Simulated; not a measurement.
# CrSe, PBE: a self-consistent calculation at fixed positions

Program: an electronic-structure code (development build), plane waves with its own PAW datasets. The cell is a known structure type with other elements put in, at an estimated volume. It was generated, and needn't be a real material.

## Input

Lengths are in Å, energies in eV and positions fractional. Keys for the starting density, mixing and convergence are left out.

```yaml
crystal:
  lattice:
    - [0.0, 2.671724, 2.671724]
    - [2.671724, 0.0, 2.671724]
    - [2.671724, 2.671724, 0.0]
  atoms:
    - { symbol: Cr, position: [0.0, 0.0, 0.0] }
    - { symbol: Se, position: [0.5, 0.5, 0.5] }
kpoints:
  mp_grid: { grid: [6, 6, 6], shift: [0.0, 0.0, 0.0] }
magnetization:
  spin_polarized: false
scf:
  occupations: { method: fermi_dirac }
  lower_state_search: "off"
hamiltonian:
  pseudopotentials: { kind: paw }
  xc: pbe
basis:
  ecutwfc: 420
```

## Result

- Free energy: -8845.7106 eV per cell, -4422.8553 eV per atom (its zero depends on the PAW datasets)
- Energy extrapolated to zero smearing: -8845.5918 eV per cell
- Valence electrons: 30
- k-points at the start of the run: 16
- Spin: not polarised

Electrons near each atom are the smooth valence density's integral over a sphere (radii in Å: Cr 1.40, Se 1.40). The spheres may overlap, only waves up to 11 Å⁻¹ are summed, and the values aren't ionic charges.

| Atom | Electrons |
|---|---|
| Cr 1 | 13.03 |
| Se 2 | 15.10 |

Long-wave Fourier components of the smooth valence density, as the integral over the cell of the density times exp(-iG·r), in electrons:

| h k l | d, Å | Re | Im |
|---|---|---|---|
| 0 1 0 | 3.085 | -1.54 | 0.00 |
| 1 0 0 | 3.085 | -1.54 | 0.00 |
| 1 1 1 | 3.085 | -1.54 | 0.00 |
| 0 0 1 | 3.085 | -1.54 | 0.00 |
| 0 1 1 | 2.672 | 18.6 | 0.00 |
| 1 0 1 | 2.672 | 18.6 | 0.00 |
| 1 1 0 | 2.672 | 18.6 | 0.00 |
| 1 2 1 | 1.889 | 13.6 | 0.00 |
| 1 -1 0 | 1.889 | 13.6 | 0.00 |
| 2 1 1 | 1.889 | 13.6 | 0.00 |
| 0 1 -1 | 1.889 | 13.6 | 0.00 |
| 1 0 -1 | 1.889 | 13.6 | 0.00 |
| 1 1 2 | 1.889 | 13.6 | 0.00 |
| 0 2 1 | 1.611 | -1.04 | 0.00 |

This state isn't known to be the ground state. Spin polarisation was switched off, and a magnetic state may lie much lower.
